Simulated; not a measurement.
# Ni2Ga, a composed functional: a self-consistent calculation at fixed positions

Program: an electronic-structure code (development build), plane waves with its own PAW datasets. The cell is a crystal's, with a point defect. It was generated, and needn't be a real material.

## Input

Lengths are in Å, energies in eV and positions fractional. Keys for the starting density, mixing and convergence are left out.

```yaml
crystal:
  lattice:
    - [-0.042645, 2.986749, 2.945214]
    - [2.935833, 0.028966, 2.873604]
    - [2.961687, 2.940993, 0.003112]
  atoms:
    - { symbol: Ni, position: [0.278336, 0.240308, 0.271292] }
    - { symbol: Ni, position: [0.760679, 0.774726, 0.746434] }
    - { symbol: Ga, position: [0.009462, 0.988488, 0.019825] }
kpoints:
  mp_grid: { grid: [5, 5, 5], shift: [0.5, 0.5, 0.5] }
magnetization:
  spin_polarized: false
scf:
  occupations: { method: gaussian, width: 0.0549 }
  lower_state_search: "off"
hamiltonian:
  pseudopotentials: { kind: paw }
  xc: { exchange: rpbe, correlation: pbe }
basis:
  ecutwfc: 420
```

## Result

- Free energy: -15477.7601 eV per cell, -5159.2534 eV per atom (its zero depends on the PAW datasets)
- Energy extrapolated to zero smearing: -15477.7595 eV per cell
- Valence electrons: 49
- k-points at the start of the run: 63
- Spin: not polarised

Electrons near each atom are the smooth valence density's integral over a sphere (radii in Å: Ni 1.38, Ga 1.40). The spheres may overlap, only waves up to 11 Å⁻¹ are summed, and the values aren't ionic charges.

| Atom | Electrons |
|---|---|
| Ni 1 | 17.37 |
| Ni 2 | 17.37 |
| Ga 3 | 12.23 |

Long-wave Fourier components of the smooth valence density, as its integral over the cell times exp(-iG·r), in electrons:

| h k l | d, Å | Re | Im |
|---|---|---|---|
| 1 0 0 | 3.459 | 8.09 | -0.38 |
| 1 1 1 | 3.393 | 10.3 | -1.23 |
| 0 0 1 | 3.388 | 7.27 | -1.07 |
| 0 1 0 | 3.348 | 12.6 | 0.55 |
| 0 1 1 | 2.969 | -17.9 | 2.31 |
| 1 0 1 | 2.949 | -17.4 | 3.09 |
| 1 1 0 | 2.907 | -17.4 | 4.65 |
| 1 0 -1 | 2.102 | 28.9 | -0.99 |
| 1 -1 0 | 2.098 | 28.6 | -2.56 |
| 2 1 1 | 2.097 | 27.5 | -8.63 |
| 1 1 2 | 2.087 | 27.7 | -7.67 |
| 1 2 1 | 2.053 | 27.7 | -6.04 |
| 0 1 -1 | 2.044 | 27.9 | 1.55 |
| 1 -1 -1 | 1.804 | 7.95 | -0.08 |

This state isn't known to be the ground state.
